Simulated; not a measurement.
# UO2, PBEsol +U with spin-orbit coupling: a self-consistent calculation at fixed positions

Program: an electronic-structure code (development build), plane waves with its own PAW datasets. The cell is a known structure type with other elements put in, at an estimated volume. It was generated, and needn't be a real material.

## Input

Lengths are in Å, energies in eV and positions fractional. Keys for the starting density, mixing and convergence are left out.

```yaml
crystal:
  lattice:
    - [0.0, 2.76338053, 2.76338053]
    - [2.76338053, 0.0, 2.76338053]
    - [2.76338053, 2.76338053, 0.0]
  atoms:
    - { symbol: U, position: [0.0, 0.0, 0.0] }
    - { symbol: O, position: [0.25, 0.25, 0.25] }
    - { symbol: O, position: [0.75, 0.75, 0.75] }
kpoints:
  mp_grid: { grid: [6, 6, 6], shift: [0.0, 0.0, 0.0] }
magnetization:
  noncollinear: true
  spin_orbit: true
scf:
  occupations: { method: fermi_dirac }
hamiltonian:
  pseudopotentials: { kind: paw_fr }
  xc: pbesol
  hubbard:
    projectors: all-electron-ortho-atomic
    sites: [{ species: U, l: f, u_eff: 4.62 }]
basis:
  ecutwfc: 420
```

## Result

- Free energy: -15113.1916 eV per cell, -5037.7305 eV per atom (its zero depends on the PAW datasets)
- Energy extrapolated to zero smearing: -15113.1916 eV per cell
- Valence electrons: 26
- k-points at the start of the run: 112 (the crystal's symmetry wasn't imposed)
- Spin: spinor wavefunctions, with every site's spin moment under 0.01 μB

Electrons near each atom are the smooth valence density's integral over a sphere (radii in Å: U 1.40, O 0.95). The spheres may overlap, only waves up to 11 Å⁻¹ are summed, and the values aren't ionic charges.

| Atom | Electrons |
|---|---|
| U 1 | 10.78 |
| O 2 | 5.72 |
| O 3 | 5.72 |

Eigenvalues of the Hubbard occupation matrices (spin and orbital together):

- U 1 5f: 0.03 0.03 0.03 0.03 0.03 0.03 0.03 0.03 0.04 0.04 0.11 0.11 0.99 0.99

Long-wave Fourier components of the smooth valence density, as the integral over the cell of the density times exp(-iG·r), in electrons:

| h k l | d, Å | Re | Im |
|---|---|---|---|
| 0 0 1 | 3.191 | 6.04 | 0.00 |
| 0 1 0 | 3.191 | 6.03 | 0.00 |
| 1 0 0 | 3.191 | 6.03 | 0.00 |
| 1 1 1 | 3.191 | 6.03 | 0.00 |
| 0 1 1 | 2.763 | -3.84 | 0.00 |
| 1 0 1 | 2.763 | -3.84 | 0.00 |
| 1 1 0 | 2.763 | -3.84 | 0.00 |
| 1 2 1 | 1.954 | 7.77 | 0.00 |
| 2 1 1 | 1.954 | 7.77 | 0.00 |
| 0 1 -1 | 1.954 | 7.75 | 0.00 |
| 1 0 -1 | 1.954 | 7.75 | 0.00 |
| 1 1 2 | 1.954 | 7.75 | 0.00 |
| 1 -1 0 | 1.954 | 7.77 | 0.00 |
| 0 1 2 | 1.666 | 0.88 | 0.00 |

A later search on this cell and these settings reached a lower state, so the state above isn't the ground state. An open f shell has many self-consistent states, and a run often ends in a higher one.
